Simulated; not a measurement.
# Lu2O6B2, r2SCAN: a self-consistent calculation at fixed positions

Program: an electronic-structure code (development build), plane waves with its own PAW datasets. The cell is strained, with displaced atoms. It was generated, and needn't be a real material.

## Input

Lengths are in Å, energies in eV and positions fractional. Keys for the starting density, mixing and convergence are left out.

```yaml
crystal:
  lattice:
    - [2.496359, 4.312638, 0.08876]
    - [-2.508492, 4.319643, 0.069888]
    - [-2.4837, 1.542915, 5.533243]
  atoms:
    - { symbol: Lu, position: [0.006493, 0.971923, 0.011772] }
    - { symbol: Lu, position: [0.498822, 0.995622, 0.500038] }
    - { symbol: O, position: [0.962747, 0.760234, 0.761549] }
    - { symbol: O, position: [0.247496, 0.230427, 0.760734] }
    - { symbol: O, position: [0.537537, 0.49486, 0.733705] }
    - { symbol: O, position: [0.033537, 0.204229, 0.245209] }
    - { symbol: O, position: [0.737112, 0.782935, 0.229364] }
    - { symbol: O, position: [0.463986, 0.509611, 0.265039] }
    - { symbol: B, position: [0.242856, 0.490736, 0.752702] }
    - { symbol: B, position: [0.772805, 0.504229, 0.243011] }
kpoints:
  mp_grid: { grid: [4, 5, 3], shift: [0.5, 0.5, 0.0] }
magnetization:
  spin_polarized: false
scf:
  occupations: { method: fermi_dirac }
  lower_state_search: "off"
hamiltonian:
  pseudopotentials: { kind: paw }
  xc: r2scan
basis:
  ecutwfc: 500
```

## Result

- Free energy: -33228.2428 eV per cell, -3322.8243 eV per atom (its zero depends on the PAW datasets)
- Energy extrapolated to zero smearing: -33228.2428 eV per cell
- Valence electrons: 92
- k-points at the start of the run: 30
- Spin: not polarised

Electrons near each atom are the smooth valence density's integral over a sphere (radii in Å: Lu 1.40, O 0.95, B 1.15). The spheres may overlap, only waves up to 11 Å⁻¹ are summed, and the values aren't ionic charges.

| Atom | Electrons |
|---|---|
| Lu 1 | 22.93 |
| Lu 2 | 22.82 |
| O 3 | 5.90 |
| O 4 | 6.02 |
| O 5 | 5.84 |
| O 6 | 5.89 |
| O 7 | 6.04 |
| O 8 | 5.83 |
| B 9 | 5.37 |
| B 10 | 5.13 |

Long-wave Fourier components of the smooth valence density, as the integral over the cell of the density times exp(-iG·r), in electrons:

| h k l | d, Å | Re | Im |
|---|---|---|---|
| 0 0 1 | 5.513 | 0.67 | -1.51 |
| 1 0 0 | 4.209 | -0.06 | -0.85 |
| 0 1 1 | 4.205 | 1.78 | 0.43 |
| 1 1 0 | 4.138 | -1.11 | 1.70 |
| 1 1 1 | 3.884 | 26.5 | 0.84 |
| 0 1 0 | 3.821 | 28.3 | 4.13 |
| 1 0 -1 | 3.793 | 31.3 | 0.84 |
| 1 0 1 | 3.026 | 43.0 | -1.18 |
| 0 1 2 | 3.010 | 43.4 | 0.83 |
| 1 1 -1 | 2.932 | 39.9 | 5.43 |
| 0 0 2 | 2.757 | 4.96 | -2.71 |
| 1 1 2 | 2.673 | -0.26 | -0.15 |
| 0 1 -1 | 2.615 | -0.05 | 5.16 |
| 1 0 -2 | 2.596 | -2.04 | 1.10 |

This state isn't known to be the ground state.
